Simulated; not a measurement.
# K2P2Ta2, ωPBEh: a self-consistent calculation at fixed positions

Program: an electronic-structure code (development build), plane waves with its own PAW datasets. The cell is a known structure type with other elements put in, at an estimated volume. It was generated, and needn't be a real material.

## Input

Lengths are in Å, energies in eV and positions fractional. Keys for the starting density, mixing and convergence are left out.

```yaml
crystal:
  lattice:
    - [4.537294, 0.0, 0.0]
    - [0.0, 4.537294, 0.0]
    - [0.0, 0.0, 7.960113]
  atoms:
    - { symbol: K, position: [0.0, 0.5, 0.656] }
    - { symbol: K, position: [0.5, 0.0, 0.344] }
    - { symbol: P, position: [0.0, 0.5, 0.196] }
    - { symbol: P, position: [0.5, 0.0, 0.804] }
    - { symbol: Ta, position: [0.0, 0.0, 0.0] }
    - { symbol: Ta, position: [0.5, 0.5, 0.0] }
kpoints:
  mp_grid: { grid: [3, 3, 1], shift: [0, 0, 0] }
magnetization:
  spin_polarized: false
scf:
  occupations: { method: methfessel_paxton, width: 0.0329 }
hamiltonian:
  pseudopotentials: { kind: paw }
  xc: wpbeh
basis:
  ecutwfc: 420
```

## Result

The hybrid ran on the mesh above. Its free energy and density were then corrected to a 4×4×3 mesh, by adding the change that a PBE run showed between the two meshes.

- Free energy: -24438.9259 eV per cell, -4073.1543 eV per atom (its zero depends on the PAW datasets)
- Valence electrons: 54
- k-points at the start of the run: 3
- Spin: not polarised

Electrons near each atom are the smooth valence density's integral over a sphere (radii in Å: K 1.40, P 1.39, Ta 1.40). The spheres may overlap, only waves up to 11 Å⁻¹ are summed, and the values aren't ionic charges.

| Atom | Electrons |
|---|---|
| K 1 | 7.87 |
| K 2 | 7.87 |
| P 3 | 4.46 |
| P 4 | 4.46 |
| Ta 5 | 10.88 |
| Ta 6 | 10.88 |

Long-wave Fourier components of the smooth valence density, as its integral over the cell times exp(-iG·r), in electrons:

| h k l | d, Å | Re | Im |
|---|---|---|---|
| 0 0 1 | 7.960 | 17.3 | 0.00 |
| 0 0 2 | 3.980 | 7.65 | 0.00 |
| 0 1 1 | 3.942 | 0.00 | -4.89 |
| 0 1 -1 | 3.942 | 0.00 | 4.89 |
| 1 0 1 | 3.942 | 0.00 | 4.89 |
| 1 0 -1 | 3.942 | 0.00 | -4.89 |
| 1 1 0 | 3.208 | -1.11 | 0.00 |
| 1 -1 0 | 3.208 | -1.11 | 0.00 |
| 0 1 2 | 2.992 | 0.00 | 11.4 |
| 0 1 -2 | 2.992 | 0.00 | -11.4 |
| 1 0 2 | 2.992 | 0.00 | -11.4 |
| 1 0 -2 | 2.992 | 0.00 | 11.4 |
| 1 1 1 | 2.976 | 17.3 | 0.00 |
| 1 1 -1 | 2.976 | 17.3 | 0.00 |

This state isn't known to be the ground state.
